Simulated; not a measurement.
# Zr2Pd6Si6, RPBE: a self-consistent calculation at fixed positions

Program: an electronic-structure code (development build), plane waves with its own PAW datasets. The cell is disordered. It was generated, and needn't be a real material.

## Input

Lengths are in Å, energies in eV and positions fractional. Keys for the starting density, mixing and convergence are left out.

```yaml
crystal:
  lattice:
    - [5.628895, -0.519915, 1.320243]
    - [-0.605381, 6.240834, -0.098827]
    - [-0.398971, -1.190013, 6.471021]
  atoms:
    - { symbol: Zr, position: [0.597684, 0.392272, 0.491302] }
    - { symbol: Zr, position: [0.118426, 0.08908, 0.409976] }
    - { symbol: Pd, position: [0.935076, 0.343356, 0.117187] }
    - { symbol: Pd, position: [0.159453, 0.005279, 0.822496] }
    - { symbol: Pd, position: [0.403282, 0.7965, 0.136073] }
    - { symbol: Pd, position: [0.651057, 0.107032, 0.860053] }
    - { symbol: Pd, position: [0.614716, 0.939689, 0.466435] }
    - { symbol: Pd, position: [0.862715, 0.748469, 0.129533] }
    - { symbol: Si, position: [0.241379, 0.679689, 0.476277] }
    - { symbol: Si, position: [0.440922, 0.734537, 0.754489] }
    - { symbol: Si, position: [0.340678, 0.415262, 0.202044] }
    - { symbol: Si, position: [0.874763, 0.766499, 0.613348] }
    - { symbol: Si, position: [0.316639, 0.399568, 0.860316] }
    - { symbol: Si, position: [0.026251, 0.558218, 0.787399] }
kpoints:
  mp_grid: { grid: [3, 3, 3], shift: [0.5, 0.0, 0.5] }
magnetization:
  spin_polarized: false
scf:
  occupations: { method: fermi_dirac }
  lower_state_search: "off"
hamiltonian:
  pseudopotentials: { kind: paw }
  xc: rpbe
basis:
  ecutwfc: 420
```

## Result

- Free energy: -54098.8723 eV per cell, -3864.2052 eV per atom (its zero depends on the PAW datasets)
- Energy extrapolated to zero smearing: -54098.7415 eV per cell
- Valence electrons: 156
- k-points at the start of the run: 14
- Spin: not polarised

Electrons near each atom are the smooth valence density's integral over a sphere (radii in Å: Zr 1.40, Pd 1.40, Si 1.40). The spheres may overlap, only waves up to 11 Å⁻¹ are summed, and the values aren't ionic charges.

| Atom | Electrons |
|---|---|
| Zr 1 | 10.15 |
| Zr 2 | 10.00 |
| Pd 3 | 17.41 |
| Pd 4 | 17.46 |
| Pd 5 | 17.50 |
| Pd 6 | 17.27 |
| Pd 7 | 17.64 |
| Pd 8 | 17.30 |
| Si 9 | 4.06 |
| Si 10 | 4.16 |
| Si 11 | 3.82 |
| Si 12 | 3.97 |
| Si 13 | 3.93 |
| Si 14 | 3.81 |

Long-wave Fourier components of the smooth valence density, as its integral over the cell times exp(-iG·r), in electrons:

| h k l | d, Å | Re | Im |
|---|---|---|---|
| 0 0 1 | 6.398 | 15.4 | -10.3 |
| 0 1 0 | 6.081 | 30.9 | 8.43 |
| 1 0 0 | 5.638 | -1.94 | 11.1 |
| 0 1 -1 | 4.812 | -18.7 | -13.5 |
| 1 0 1 | 4.587 | 23.9 | -7.38 |
| 1 -1 0 | 4.503 | -13.7 | 6.07 |
| 1 -1 1 | 4.185 | -1.17 | 0.96 |
| 0 1 1 | 4.091 | 10.9 | 19.3 |
| 1 0 -1 | 3.945 | 10.3 | 3.71 |
| 1 1 0 | 3.844 | -4.97 | -12.5 |
| 1 -1 -1 | 3.326 | -24.9 | -1.89 |
| 1 1 1 | 3.296 | -13.5 | 4.03 |
| 1 1 -1 | 3.293 | 13.6 | -18.9 |
| 0 0 2 | 3.199 | 6.76 | -3.24 |

This state isn't known to be the ground state.
